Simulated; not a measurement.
# YPt2Ge2, PBEsol: a self-consistent calculation at fixed positions

Program: an electronic-structure code (development build), plane waves with its own PAW datasets. The cell is a known structure type with other elements put in, then strained and with its atoms displaced. It was generated, and needn't be a real material.

## Input

Lengths are in Å, energies in eV and positions fractional. Keys for the starting density, mixing and convergence are left out.

```yaml
crystal:
  lattice:
    - [-8.7e-05, 4.244731, -0.000151]
    - [4.244349, -8.7e-05, -0.000249]
    - [2.122428, 2.122502, -5.064737]
  atoms:
    - { symbol: "Y", position: [0.001158, 0.987562, 0.993105] }
    - { symbol: Pt, position: [0.743828, 0.248746, 0.499504] }
    - { symbol: Pt, position: [0.253702, 0.74429, 0.500652] }
    - { symbol: Ge, position: [0.360713, 0.372763, 0.258317] }
    - { symbol: Ge, position: [0.625227, 0.620132, 0.753174] }
kpoints:
  mp_grid: { grid: [5, 5, 4], shift: [0.0, 0.0, 0.0] }
magnetization:
  spin_polarized: false
scf:
  occupations: { method: gaussian, width: 0.0674 }
  lower_state_search: "off"
hamiltonian:
  pseudopotentials: { kind: paw }
  xc: pbesol
basis:
  ecutwfc: 420
```

## Result

- Free energy: -37073.7932 eV per cell, -7414.7586 eV per atom (its zero depends on the PAW datasets)
- Energy extrapolated to zero smearing: -37073.7897 eV per cell
- Valence electrons: 75
- k-points at the start of the run: 51
- Spin: not polarised

Electrons near each atom are the smooth valence density's integral over a sphere (radii in Å: Y 1.40, Pt 1.40, Ge 1.40). The spheres may overlap, only waves up to 11 Å⁻¹ are summed, and the values aren't ionic charges.

| Atom | Electrons |
|---|---|
| Y 1 | 8.80 |
| Pt 2 | 17.23 |
| Pt 3 | 17.23 |
| Ge 4 | 13.50 |
| Ge 5 | 13.44 |

Long-wave Fourier components of the smooth valence density, as the integral over the cell of the density times exp(-iG·r), in electrons:

| h k l | d, Å | Re | Im |
|---|---|---|---|
| 0 0 1 | 5.064 | -22.2 | 0.38 |
| 1 0 1 | 3.915 | -8.35 | 0.12 |
| 1 0 0 | 3.915 | -8.90 | -0.71 |
| 0 1 1 | 3.915 | -8.20 | 1.04 |
| 0 1 0 | 3.914 | -9.34 | 0.18 |
| 1 -1 0 | 3.001 | 2.67 | 0.29 |
| 1 1 1 | 3.001 | 2.67 | 0.55 |
| 1 0 2 | 2.643 | 16.1 | 0.00 |
| 0 1 2 | 2.642 | 17.3 | 0.07 |
| 1 0 -1 | 2.642 | 18.3 | 0.85 |
| 0 1 -1 | 2.642 | 17.5 | 0.90 |
| 1 1 2 | 2.582 | 22.8 | 1.20 |
| 1 -1 -1 | 2.582 | 21.5 | -0.88 |
| 1 -1 1 | 2.582 | 23.5 | -0.46 |

This state isn't known to be the ground state.
